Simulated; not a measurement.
# Li4Ge2Ca, a composed functional: a self-consistent calculation at fixed positions

Program: an electronic-structure code (development build), plane waves with its own PAW datasets. The cell is a known structure type with other elements put in, at an estimated volume. It was generated, and needn't be a real material.

## Input

Lengths are in Å, energies in eV and positions fractional. Keys for the starting density, mixing and convergence are left out.

```yaml
crystal:
  lattice:
    - [4.903073, 0.0, 0.0]
    - [-2.451537, 4.246187, 0.0]
    - [-2.451537, 1.415396, 6.29423]
  atoms:
    - { symbol: Li, position: [0.787, 0.213, 0.361] }
    - { symbol: Li, position: [0.213, 0.787, 0.639] }
    - { symbol: Li, position: [0.927, 0.073, 0.781] }
    - { symbol: Li, position: [0.073, 0.927, 0.219] }
    - { symbol: Ge, position: [0.635, 0.365, 0.905] }
    - { symbol: Ge, position: [0.365, 0.635, 0.095] }
    - { symbol: Ca, position: [0.5, 0.5, 0.5] }
kpoints:
  mp_grid: { grid: [4, 4, 3], shift: [0.0, 0.0, 0.5] }
magnetization:
  spin_polarized: false
scf:
  occupations: { method: cold, width: 0.0662 }
  lower_state_search: "off"
hamiltonian:
  pseudopotentials: { kind: paw }
  xc:
    exchange: { pbe: { weight: 1.0, kappa: 0.545, mu: 0.1557 } }
    correlation: lda
basis:
  ecutwfc: 420
```

## Result

- Free energy: -11234.2561 eV per cell, -1604.8937 eV per atom (its zero depends on the PAW datasets)
- Energy extrapolated to zero smearing: -11234.2565 eV per cell
- Valence electrons: 50
- k-points at the start of the run: 17
- Spin: not polarised

Electrons near each atom are the smooth valence density's integral over a sphere (radii in Å: Li 1.40, Ge 1.40, Ca 1.40). The spheres may overlap, only waves up to 11 Å⁻¹ are summed, and the values aren't ionic charges.

| Atom | Electrons |
|---|---|
| Li 1 | 2.67 |
| Li 2 | 2.67 |
| Li 3 | 2.58 |
| Li 4 | 2.58 |
| Ge 5 | 12.80 |
| Ge 6 | 12.80 |
| Ca 7 | 8.76 |

Long-wave Fourier components of the smooth valence density, as its integral over the cell times exp(-iG·r), in electrons:

| h k l | d, Å | Re | Im |
|---|---|---|---|
| 0 0 1 | 6.294 | 10.2 | 0.00 |
| 1 -1 -1 | 4.143 | -17.1 | 0.00 |
| 1 0 0 | 4.143 | -17.1 | 0.00 |
| 0 1 0 | 4.143 | -17.1 | 0.00 |
| 0 1 1 | 3.873 | 2.75 | 0.00 |
| 1 0 -1 | 3.873 | 2.75 | 0.00 |
| 1 -1 0 | 3.873 | 2.74 | 0.00 |
| 1 0 1 | 3.157 | -12.3 | 0.00 |
| 1 -1 -2 | 3.157 | -12.3 | 0.00 |
| 0 1 -1 | 3.157 | -12.3 | 0.00 |
| 0 0 2 | 3.147 | 8.85 | 0.00 |
| 0 1 2 | 2.822 | 4.02 | 0.00 |
| 1 0 -2 | 2.822 | 4.02 | 0.00 |
| 1 -1 1 | 2.822 | 4.03 | 0.00 |

This state isn't known to be the ground state.
